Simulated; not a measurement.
# Pb3Tb, PBE0: a self-consistent calculation at fixed positions

Program: an electronic-structure code (development build), plane waves with its own PAW datasets. The cell matches entry 1522522 of the Crystallography Open Database, at 1.008 times its volume per atom.

## Input

Lengths are in Å, energies in eV and positions fractional. Keys for the starting density, mixing and convergence are left out.

```yaml
crystal:
  lattice:
    - [4.826326, 0.0, 0.0]
    - [0.0, 4.826326, 0.0]
    - [0.0, 0.0, 4.826326]
  atoms:
    - { symbol: Pb, position: [0.0, 0.5, 0.5] }
    - { symbol: Pb, position: [0.5, 0.0, 0.5] }
    - { symbol: Pb, position: [0.5, 0.5, 0.0] }
    - { symbol: Tb, position: [0.0, 0.0, 0.0] }
kpoints:
  mp_grid: { grid: [2, 2, 2], shift: [0, 0, 0] }
magnetization:
  spin_polarized: false
scf:
  occupations: { method: gaussian, width: 0.0841 }
hamiltonian:
  pseudopotentials: { kind: paw }
  xc: pbe0
basis:
  ecutwfc: 420
```

## Result

The hybrid ran on the mesh above. Its free energy and density were then corrected to a 4×4×4 mesh, by adding the change that a PBE run showed between the two meshes.

- Free energy: -45658.7372 eV per cell, -11414.6843 eV per atom (its zero depends on the PAW datasets)
- Valence electrons: 61
- Spin: not polarised

Electrons near each atom are the smooth valence density's integral over a sphere (radii in Å: Pb 1.40, Tb 1.40). The spheres may overlap, only waves up to 11 Å⁻¹ are summed, and the values aren't ionic charges.

| Atom | Electrons |
|---|---|
| Pb 1 | 12.04 |
| Pb 2 | 12.06 |
| Pb 3 | 12.06 |
| Tb 4 | 16.66 |

Long-wave Fourier components of the smooth valence density, as its integral over the cell times exp(-iG·r), in electrons:

| h k l | d, Å | Re | Im |
|---|---|---|---|
| 0 0 1 | 4.826 | 4.40 | 0.00 |
| 0 1 0 | 4.826 | 4.47 | 0.00 |
| 1 0 0 | 4.826 | 4.37 | 0.00 |
| 0 1 1 | 3.413 | 4.03 | 0.00 |
| 0 1 -1 | 3.413 | 4.03 | 0.00 |
| 1 0 1 | 3.413 | 4.00 | 0.00 |
| 1 0 -1 | 3.413 | 4.00 | 0.00 |
| 1 1 0 | 3.413 | 4.07 | 0.00 |
| 1 -1 0 | 3.413 | 4.06 | 0.00 |
| 1 1 1 | 2.787 | 31.5 | 0.00 |
| 1 1 -1 | 2.787 | 31.5 | 0.00 |
| 1 -1 1 | 2.787 | 31.5 | 0.00 |
| 1 -1 -1 | 2.787 | 31.5 | 0.00 |
| 0 0 2 | 2.413 | 26.8 | 0.00 |

A later search on this cell and these settings reached a lower state, so the state above isn't the ground state.
